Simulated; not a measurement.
# IrHf2, PBE0: a self-consistent calculation at fixed positions

Program: an electronic-structure code (development build), plane waves with its own PAW datasets. The cell is a known structure type with other elements put in, at an estimated volume. It was generated, and needn't be a real material.

## Input

Lengths are in Å, energies in eV and positions fractional. Keys for the starting density, mixing and convergence are left out.

```yaml
crystal:
  lattice:
    - [0.0, 3.257527, 0.0]
    - [3.257527, 0.0, 0.0]
    - [1.628763, 1.628763, -5.541603]
  atoms:
    - { symbol: Ir, position: [0.0, 0.0, 0.0], spin: 1.0 }
    - { symbol: Hf, position: [0.33, 0.33, 0.34] }
    - { symbol: Hf, position: [0.67, 0.67, 0.66] }
kpoints:
  mp_grid: { grid: [4, 4, 2], shift: [0, 0, 0] }
magnetization:
  spin_polarized: true
scf:
  occupations: { method: gaussian, width: 0.0219 }
hamiltonian:
  pseudopotentials: { kind: paw }
  xc: pbe0
basis:
  ecutwfc: 420
```

## Result

The hybrid ran on the mesh above. Its free energy and density were then corrected to a 6×6×3 mesh, by adding the change that a PBE run showed between the two meshes.

- Free energy: -43374.2582 eV per cell, -14458.0861 eV per atom (its zero depends on the PAW datasets)
- Valence electrons: 69
- k-points at the start of the run: 14
- Spin: collinear
- Total spin moment of the cell: about 0.1 μB

Electrons near each atom are the smooth valence density's integral over a sphere (radii in Å: Ir 1.40, Hf 1.40). The spheres may overlap, only waves up to 11 Å⁻¹ are summed, and the values aren't ionic charges. The spin moments are the program's own, from other spheres that don't overlap.

| Atom | Electrons | Spin moment, μB |
|---|---|---|
| Ir 1 | 15.78 | 0.06 |
| Hf 2 | 24.05 | 0.01 |
| Hf 3 | 24.05 | 0.01 |

Long-wave Fourier components of the smooth valence density, as the integral over the cell of the density times exp(-iG·r), in electrons:

| h k l | d, Å | Re | Im |
|---|---|---|---|
| 0 0 1 | 5.542 | -9.96 | 0.00 |
| 0 1 0 | 3.125 | -6.82 | 0.00 |
| 0 1 1 | 3.125 | -6.81 | 0.00 |
| 1 0 0 | 3.125 | -6.82 | 0.00 |
| 1 0 1 | 3.125 | -6.81 | 0.00 |
| 0 0 2 | 2.771 | -4.77 | 0.00 |
| 0 1 -1 | 2.443 | 37.4 | 0.00 |
| 1 0 -1 | 2.443 | 37.4 | 0.00 |
| 0 1 2 | 2.443 | 37.4 | 0.00 |
| 1 0 2 | 2.443 | 37.4 | 0.00 |
| 1 1 1 | 2.303 | 35.1 | 0.00 |
| 1 -1 0 | 2.303 | 35.1 | 0.00 |
| 1 1 0 | 2.127 | -7.53 | 0.00 |
| 1 -1 1 | 2.127 | -7.55 | 0.00 |

This state isn't known to be the ground state. The atoms' spin moments are those before the correction to the finer mesh.
